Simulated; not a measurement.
# RhSc, PBE: a self-consistent calculation at fixed positions

Program: an electronic-structure code (development build), plane waves with its own PAW datasets. The cell is a known structure type with other elements put in, at an estimated volume. It was generated, and needn't be a real material.

## Input

Lengths are in Å, energies in eV and positions fractional. Keys for the starting density, mixing and convergence are left out.

```yaml
crystal:
  lattice:
    - [0.0, 2.553885, 2.553885]
    - [2.553885, 0.0, 2.553885]
    - [2.553885, 2.553885, 0.0]
  atoms:
    - { symbol: Rh, position: [0.5, 0.5, 0.5] }
    - { symbol: Sc, position: [0.0, 0.0, 0.0] }
kpoints:
  mp_grid: { grid: [6, 6, 6], shift: [0.0, 0.0, 0.0] }
magnetization:
  spin_polarized: false
scf:
  occupations: { method: fermi_dirac }
  lower_state_search: "off"
hamiltonian:
  pseudopotentials: { kind: paw }
  xc: pbe
basis:
  ecutwfc: 420
```

## Result

- Free energy: -8539.5290 eV per cell, -4269.7645 eV per atom (its zero depends on the PAW datasets)
- Energy extrapolated to zero smearing: -8539.5245 eV per cell
- Valence electrons: 28
- k-points at the start of the run: 16
- Spin: not polarised

Electrons near each atom are the smooth valence density's integral over a sphere (radii in Å: Rh 1.40, Sc 1.40). The spheres may overlap, only waves up to 11 Å⁻¹ are summed, and the values aren't ionic charges.

| Atom | Electrons |
|---|---|
| Rh 1 | 16.53 |
| Sc 2 | 10.02 |

Long-wave Fourier components of the smooth valence density, as the integral over the cell of the density times exp(-iG·r), in electrons:

| h k l | d, Å | Re | Im |
|---|---|---|---|
| 0 1 0 | 2.949 | -4.36 | 0.00 |
| 1 0 0 | 2.949 | -4.36 | 0.00 |
| 0 0 1 | 2.949 | -4.36 | 0.00 |
| 1 1 1 | 2.949 | -4.36 | 0.00 |
| 0 1 1 | 2.554 | 14.7 | 0.00 |
| 1 0 1 | 2.554 | 14.7 | 0.00 |
| 1 1 0 | 2.554 | 14.7 | 0.00 |
| 1 -1 0 | 1.806 | 9.13 | 0.00 |
| 0 1 -1 | 1.806 | 9.13 | 0.00 |
| 1 0 -1 | 1.806 | 9.13 | 0.00 |
| 1 2 1 | 1.806 | 9.13 | 0.00 |
| 2 1 1 | 1.806 | 9.13 | 0.00 |
| 1 1 2 | 1.806 | 9.13 | 0.00 |
| 0 2 1 | 1.540 | -1.47 | 0.00 |

This state isn't known to be the ground state.
